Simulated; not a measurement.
# Ni2S8Lu4, r2SCAN: a self-consistent calculation at fixed positions

Program: an electronic-structure code (development build), plane waves with its own PAW datasets. The cell is a known structure type with other elements put in, then strained and with its atoms displaced. It was generated, and needn't be a real material.

## Input

Lengths are in Å, energies in eV and positions fractional. Keys for the starting density, mixing and convergence are left out.

```yaml
crystal:
  lattice:
    - [0.02127, 5.501965, 5.380801]
    - [5.548395, -0.012715, 5.414786]
    - [5.541058, 5.528614, -0.005378]
  atoms:
    - { symbol: Ni, position: [0.026114, 0.974143, 0.989966] }
    - { symbol: Ni, position: [0.215408, 0.257971, 0.265228] }
    - { symbol: S, position: [0.38545, 0.35681, 0.370597] }
    - { symbol: S, position: [0.374079, 0.903744, 0.864451] }
    - { symbol: S, position: [0.38094, 0.379339, 0.861056] }
    - { symbol: S, position: [0.886671, 0.362352, 0.884848] }
    - { symbol: S, position: [0.903747, 0.380418, 0.353861] }
    - { symbol: S, position: [0.881776, 0.840641, 0.936194] }
    - { symbol: S, position: [0.374531, 0.843302, 0.401831] }
    - { symbol: S, position: [0.866005, 0.869468, 0.357582] }
    - { symbol: Lu, position: [0.605194, 0.723628, 0.556209] }
    - { symbol: Lu, position: [0.151044, 0.641542, 0.580183] }
    - { symbol: Lu, position: [0.644293, 0.634554, 0.090519] }
    - { symbol: Lu, position: [0.593213, 0.156733, 0.629074] }
kpoints:
  mp_grid: { grid: [3, 3, 3], shift: [0.0, 0.5, 0.5] }
magnetization:
  spin_polarized: false
scf:
  occupations: { method: fermi_dirac }
  lower_state_search: "off"
hamiltonian:
  pseudopotentials: { kind: paw }
  xc: r2scan
basis:
  ecutwfc: 500
```

## Result

- Free energy: -77928.9522 eV per cell, -5566.3537 eV per atom (its zero depends on the PAW datasets)
- Energy extrapolated to zero smearing: -77928.7152 eV per cell
- Valence electrons: 184
- k-points at the start of the run: 14
- Spin: not polarised

Electrons near each atom are the smooth valence density's integral over a sphere (radii in Å: Ni 1.38, S 1.32, Lu 1.40). The spheres may overlap, only waves up to 11 Å⁻¹ are summed, and the values aren't ionic charges.

| Atom | Electrons |
|---|---|
| Ni 1 | 17.65 |
| Ni 2 | 17.59 |
| S 3 | 5.38 |
| S 4 | 5.49 |
| S 5 | 5.33 |
| S 6 | 5.24 |
| S 7 | 5.53 |
| S 8 | 5.46 |
| S 9 | 5.75 |
| S 10 | 5.56 |
| Lu 11 | 23.25 |
| Lu 12 | 22.88 |
| Lu 13 | 22.85 |
| Lu 14 | 22.86 |

Long-wave Fourier components of the smooth valence density, as its integral over the cell times exp(-iG·r), in electrons:

| h k l | d, Å | Re | Im |
|---|---|---|---|
| 0 1 0 | 6.354 | -5.44 | 23.8 |
| 0 0 1 | 6.342 | -20.8 | 5.69 |
| 1 1 1 | 6.334 | -13.5 | -14.1 |
| 1 0 0 | 6.301 | -16.6 | 5.96 |
| 0 1 1 | 5.534 | 2.45 | 5.69 |
| 1 0 1 | 5.521 | 15.5 | -0.74 |
| 1 1 0 | 5.400 | -10.3 | -0.40 |
| 1 1 2 | 3.914 | 31.5 | -6.52 |
| 1 -1 0 | 3.904 | 25.0 | 4.48 |
| 1 2 1 | 3.875 | 33.9 | 15.7 |
| 0 1 -1 | 3.875 | 18.9 | -13.7 |
| 1 0 -1 | 3.855 | 30.1 | 18.2 |
| 2 1 1 | 3.847 | 29.1 | 9.08 |
| 1 2 2 | 3.334 | 30.8 | -40.6 |

This state isn't known to be the ground state.
